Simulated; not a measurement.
# O6Pb2Ge2, PBE: a self-consistent calculation at fixed positions

Program: an electronic-structure code (development build), plane waves with its own PAW datasets. The cell is a known structure type with other elements put in, at an estimated volume. It was generated, and needn't be a real material.

## Input

Lengths are in Å, energies in eV and positions fractional. Keys for the starting density, mixing and convergence are left out.

```yaml
crystal:
  lattice:
    - [2.62926, 4.554011, 0.0]
    - [-2.62926, 4.554011, 0.0]
    - [0.0, -3.036004, 5.133244]
  atoms:
    - { symbol: O, position: [0.5621, 0.9638, 0.7149] }
    - { symbol: O, position: [0.189, 0.5621, 0.7149] }
    - { symbol: O, position: [0.9638, 0.189, 0.7149] }
    - { symbol: O, position: [0.4379, 0.0362, 0.2851] }
    - { symbol: O, position: [0.811, 0.4379, 0.2851] }
    - { symbol: O, position: [0.0362, 0.811, 0.2851] }
    - { symbol: Pb, position: [0.36694, 0.36694, 0.10082] }
    - { symbol: Pb, position: [0.63306, 0.63306, 0.89918] }
    - { symbol: Ge, position: [0.15927, 0.15927, 0.47781] }
    - { symbol: Ge, position: [0.84073, 0.84073, 0.52219] }
kpoints:
  mp_grid: { grid: [4, 4, 4], shift: [0.0, 0.0, 0.5] }
magnetization:
  spin_polarized: false
scf:
  occupations: { method: fermi_dirac }
  lower_state_search: "off"
hamiltonian:
  pseudopotentials: { kind: paw }
  xc: pbe
basis:
  ecutwfc: 420
```

## Result

- Free energy: -35804.4428 eV per cell, -3580.4443 eV per atom (its zero depends on the PAW datasets)
- Energy extrapolated to zero smearing: -35804.4428 eV per cell
- Valence electrons: 92
- k-points at the start of the run: 12
- Spin: not polarised

Electrons near each atom are the smooth valence density's integral over a sphere (radii in Å: O 0.95, Pb 1.40, Ge 1.40). The spheres may overlap, only waves up to 11 Å⁻¹ are summed, and the values aren't ionic charges.

| Atom | Electrons |
|---|---|
| O 1 | 5.73 |
| O 2 | 5.73 |
| O 3 | 5.73 |
| O 4 | 5.73 |
| O 5 | 5.73 |
| O 6 | 5.73 |
| Pb 7 | 12.17 |
| Pb 8 | 12.17 |
| Ge 9 | 13.82 |
| Ge 10 | 13.82 |

Long-wave Fourier components of the smooth valence density, as the integral over the cell of the density times exp(-iG·r), in electrons:

| h k l | d, Å | Re | Im |
|---|---|---|---|
| 0 0 1 | 5.133 | -13.0 | 0.00 |
| 0 1 0 | 4.367 | 3.18 | 0.00 |
| 1 1 -1 | 4.367 | 3.18 | 0.00 |
| 1 0 0 | 4.367 | 3.18 | 0.00 |
| 0 1 -1 | 3.920 | -15.1 | 0.00 |
| 1 1 0 | 3.920 | -15.1 | 0.00 |
| 1 0 -1 | 3.920 | -15.1 | 0.00 |
| 0 1 1 | 2.940 | -24.6 | 0.00 |
| 1 1 -2 | 2.940 | -24.6 | 0.00 |
| 1 0 1 | 2.940 | -24.6 | 0.00 |
| 1 2 -1 | 2.629 | 19.4 | 0.00 |
| 2 1 -1 | 2.629 | 19.4 | 0.00 |
| 1 -1 0 | 2.629 | 19.4 | 0.00 |
| 0 0 2 | 2.567 | -1.07 | 0.00 |

This state isn't known to be the ground state.
